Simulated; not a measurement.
# Ge2Zr2S2, r2SCAN: a self-consistent calculation at fixed positions

Program: an electronic-structure code (development build), plane waves with its own PAW datasets. The cell is a known structure type with other elements put in, then strained and with its atoms displaced. It was generated, and needn't be a real material.

## Input

Lengths are in Å, energies in eV and positions fractional. Keys for the starting density, mixing and convergence are left out.

```yaml
crystal:
  lattice:
    - [3.587585, 0.000228, 4.6e-05]
    - [0.000228, 3.587868, -2.0e-05]
    - [0.000102, -4.6e-05, 8.011469]
  atoms:
    - { symbol: Ge, position: [0.998737, 0.923937, 0.006098] }
    - { symbol: Ge, position: [0.519561, 0.485981, 0.986384] }
    - { symbol: Zr, position: [0.009516, 0.494089, 0.271241] }
    - { symbol: Zr, position: [0.523507, 0.004718, 0.719986] }
    - { symbol: S, position: [0.981185, 0.525634, 0.640589] }
    - { symbol: S, position: [0.491359, 0.060568, 0.379689] }
kpoints:
  mp_grid: { grid: [5, 5, 3], shift: [0.0, 0.0, 0.5] }
magnetization:
  spin_polarized: false
scf:
  occupations: { method: fermi_dirac }
  lower_state_search: "off"
hamiltonian:
  pseudopotentials: { kind: paw }
  xc: r2scan
basis:
  ecutwfc: 500
```

## Result

- Free energy: -18814.4581 eV per cell, -3135.7430 eV per atom (its zero depends on the PAW datasets)
- Energy extrapolated to zero smearing: -18814.4318 eV per cell
- Valence electrons: 64
- k-points at the start of the run: 38
- Spin: not polarised

Electrons near each atom are the smooth valence density's integral over a sphere (radii in Å: Ge 1.40, Zr 1.40, S 1.32). The spheres may overlap, only waves up to 11 Å⁻¹ are summed, and the values aren't ionic charges.

| Atom | Electrons |
|---|---|
| Ge 1 | 13.41 |
| Ge 2 | 13.41 |
| Zr 3 | 10.07 |
| Zr 4 | 10.10 |
| S 5 | 5.59 |
| S 6 | 5.55 |

Long-wave Fourier components of the smooth valence density, as its integral over the cell times exp(-iG·r), in electrons:

| h k l | d, Å | Re | Im |
|---|---|---|---|
| 0 0 1 | 8.011 | 15.6 | 0.99 |
| 0 0 2 | 4.006 | 6.87 | 0.29 |
| 0 1 0 | 3.588 | -1.34 | 2.75 |
| 1 0 0 | 3.588 | 0.11 | 2.25 |
| 0 1 -1 | 3.275 | -0.58 | -2.91 |
| 0 1 1 | 3.275 | -2.55 | 11.7 |
| 1 0 1 | 3.274 | -1.12 | -8.48 |
| 1 0 -1 | 3.274 | 2.59 | 10.7 |
| 0 1 -2 | 2.673 | -1.88 | 4.83 |
| 0 1 2 | 2.673 | 1.49 | 2.36 |
| 1 0 2 | 2.672 | -0.02 | -2.64 |
| 1 0 -2 | 2.672 | -1.16 | 4.03 |
| 0 0 3 | 2.671 | 25.4 | 1.01 |
| 1 1 0 | 2.537 | 3.46 | 5.43 |

This state isn't known to be the ground state.
